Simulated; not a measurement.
# Cu2Ba2S2, r2SCAN +U: a self-consistent calculation at fixed positions

Program: an electronic-structure code (development build), plane waves with its own PAW datasets. The cell is a known structure type with other elements put in, at an estimated volume. It was generated, and needn't be a real material.

## Input

Lengths are in Å, energies in eV and positions fractional. Keys for the starting density, mixing and convergence are left out.

```yaml
crystal:
  lattice:
    - [4.63014135, 0.0, 0.0]
    - [0.0, 4.63014135, 0.0]
    - [0.0, 0.0, 8.09650059]
  atoms:
    - { symbol: Cu, position: [0.0, 0.0, 0.0] }
    - { symbol: Cu, position: [0.5, 0.5, 0.0] }
    - { symbol: Ba, position: [0.0, 0.5, 0.168] }
    - { symbol: Ba, position: [0.5, 0.0, 0.832] }
    - { symbol: S, position: [0.0, 0.5, 0.688] }
    - { symbol: S, position: [0.5, 0.0, 0.312] }
kpoints:
  mp_grid: { grid: [4, 4, 3], shift: [0.0, 0.0, 0.5] }
magnetization:
  spin_polarized: true
scf:
  occupations: { method: fermi_dirac }
hamiltonian:
  pseudopotentials: { kind: paw }
  xc: r2scan
  hubbard:
    projectors: all-electron-ortho-atomic
    sites: [{ species: Cu, l: d, u_eff: 1.62 }]
basis:
  ecutwfc: 500
```

## Result

- Free energy: -27001.8044 eV per cell, -4500.3007 eV per atom (its zero depends on the PAW datasets)
- Energy extrapolated to zero smearing: -27001.7496 eV per cell
- Valence electrons: 70
- k-points at the start of the run: 12
- Spin: collinear, with every site's spin moment under 0.01 μB

Electrons near each atom are the smooth valence density's integral over a sphere (radii in Å: Cu 1.40, Ba 1.40, S 1.32). The spheres may overlap, only waves up to 11 Å⁻¹ are summed, and the values aren't ionic charges.

| Atom | Electrons |
|---|---|
| Cu 1 | 18.53 |
| Cu 2 | 18.53 |
| Ba 3 | 7.53 |
| Ba 4 | 7.53 |
| S 5 | 5.02 |
| S 6 | 5.02 |

Long-wave Fourier components of the smooth valence density, as its integral over the cell times exp(-iG·r), in electrons:

| h k l | d, Å | Re | Im |
|---|---|---|---|
| 0 0 1 | 8.097 | 40.5 | 0.00 |
| 0 0 2 | 4.048 | 21.5 | 0.00 |
| 0 1 1 | 4.019 | 0.00 | 1.78 |
| 0 1 -1 | 4.019 | 0.00 | -1.78 |
| 1 0 1 | 4.019 | 0.00 | -1.78 |
| 1 0 -1 | 4.019 | 0.00 | 1.78 |
| 1 1 0 | 3.274 | 16.6 | 0.00 |
| 1 -1 0 | 3.274 | 16.6 | 0.00 |
| 0 1 2 | 3.048 | 0.00 | 9.78 |
| 0 1 -2 | 3.048 | 0.00 | -9.78 |
| 1 0 2 | 3.048 | 0.00 | -9.78 |
| 1 0 -2 | 3.048 | 0.00 | 9.78 |
| 1 1 1 | 3.035 | 27.8 | 0.00 |
| 1 1 -1 | 3.035 | 27.8 | 0.00 |

This state isn't known to be the ground state.
